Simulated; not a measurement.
# Cl2Sr3O5Co2, r2SCAN: a self-consistent calculation at fixed positions

Program: an electronic-structure code (development build), plane waves with its own PAW datasets. The cell matches entry 1525986 of the Crystallography Open Database, at 1.005 times its volume per atom.

## Input

Lengths are in Å, energies in eV and positions fractional. Keys for the starting density, mixing and convergence are left out.

```yaml
crystal:
  lattice:
    - [-1.9483333, 1.9483333, 11.95611408]
    - [1.9483333, -1.9483333, 11.95611408]
    - [1.9483333, 1.9483333, -11.95611408]
  atoms:
    - { symbol: Cl, position: [0.29297, 0.29297, 0.0] }
    - { symbol: Cl, position: [0.70703, 0.70703, 0.0] }
    - { symbol: Sr, position: [0.15625, 0.15625, 0.0] }
    - { symbol: Sr, position: [0.84375, 0.84375, 0.0] }
    - { symbol: Sr, position: [0.0, 0.0, 0.0] }
    - { symbol: O, position: [0.5, 0.5, 0.0] }
    - { symbol: O, position: [0.08984, 0.58984, 0.5] }
    - { symbol: O, position: [0.58984, 0.08984, 0.5] }
    - { symbol: O, position: [0.91016, 0.41016, 0.5] }
    - { symbol: O, position: [0.41016, 0.91016, 0.5] }
    - { symbol: Co, position: [0.41992, 0.41992, 0.0] }
    - { symbol: Co, position: [0.58008, 0.58008, 0.0] }
kpoints:
  mp_grid: { grid: [5, 5, 6], shift: [0.0, 0.0, 0.0] }
magnetization:
  spin_polarized: false
scf:
  occupations: { method: fermi_dirac }
  lower_state_search: "off"
hamiltonian:
  pseudopotentials: { kind: paw }
  xc: r2scan
basis:
  ecutwfc: 500
```

## Result

- Free energy: -25951.4219 eV per cell, -2162.6185 eV per atom (its zero depends on the PAW datasets)
- Energy extrapolated to zero smearing: -25951.2967 eV per cell
- Valence electrons: 108
- k-points at the start of the run: 48
- Spin: not polarised

Electrons near each atom are the smooth valence density's integral over a sphere (radii in Å: Cl 1.28, Sr 1.40, O 0.95, Co 1.39). The spheres may overlap, only waves up to 11 Å⁻¹ are summed, and the values aren't ionic charges.

| Atom | Electrons |
|---|---|
| Cl 1 | 6.28 |
| Cl 2 | 6.28 |
| Sr 3 | 8.11 |
| Sr 4 | 8.11 |
| Sr 5 | 7.97 |
| O 6 | 5.68 |
| O 7 | 5.69 |
| O 8 | 5.69 |
| O 9 | 5.69 |
| O 10 | 5.69 |
| Co 11 | 17.14 |
| Co 12 | 17.14 |

Long-wave Fourier components of the smooth valence density, as its integral over the cell times exp(-iG·r), in electrons:

| h k l | d, Å | Re | Im |
|---|---|---|---|
| 1 1 -1 | 11.956 | 24.5 | 0.00 |
| 2 2 -2 | 5.978 | -19.6 | 0.00 |
| 3 3 -3 | 3.985 | -24.8 | 0.00 |
| 0 1 0 | 3.846 | -19.1 | 0.00 |
| 0 1 -1 | 3.846 | -19.1 | 0.00 |
| 1 0 0 | 3.846 | -19.1 | 0.00 |
| 1 0 -1 | 3.846 | -19.1 | 0.00 |
| 1 2 -1 | 3.501 | -5.70 | 0.00 |
| 1 2 -2 | 3.501 | -5.70 | 0.00 |
| 2 1 -1 | 3.501 | -5.70 | 0.00 |
| 2 1 -2 | 3.501 | -5.70 | 0.00 |
| 2 3 -2 | 3.021 | 15.0 | 0.00 |
| 3 2 -2 | 3.021 | 15.0 | 0.00 |
| 2 3 -3 | 3.021 | 15.0 | 0.00 |

This state isn't known to be the ground state.
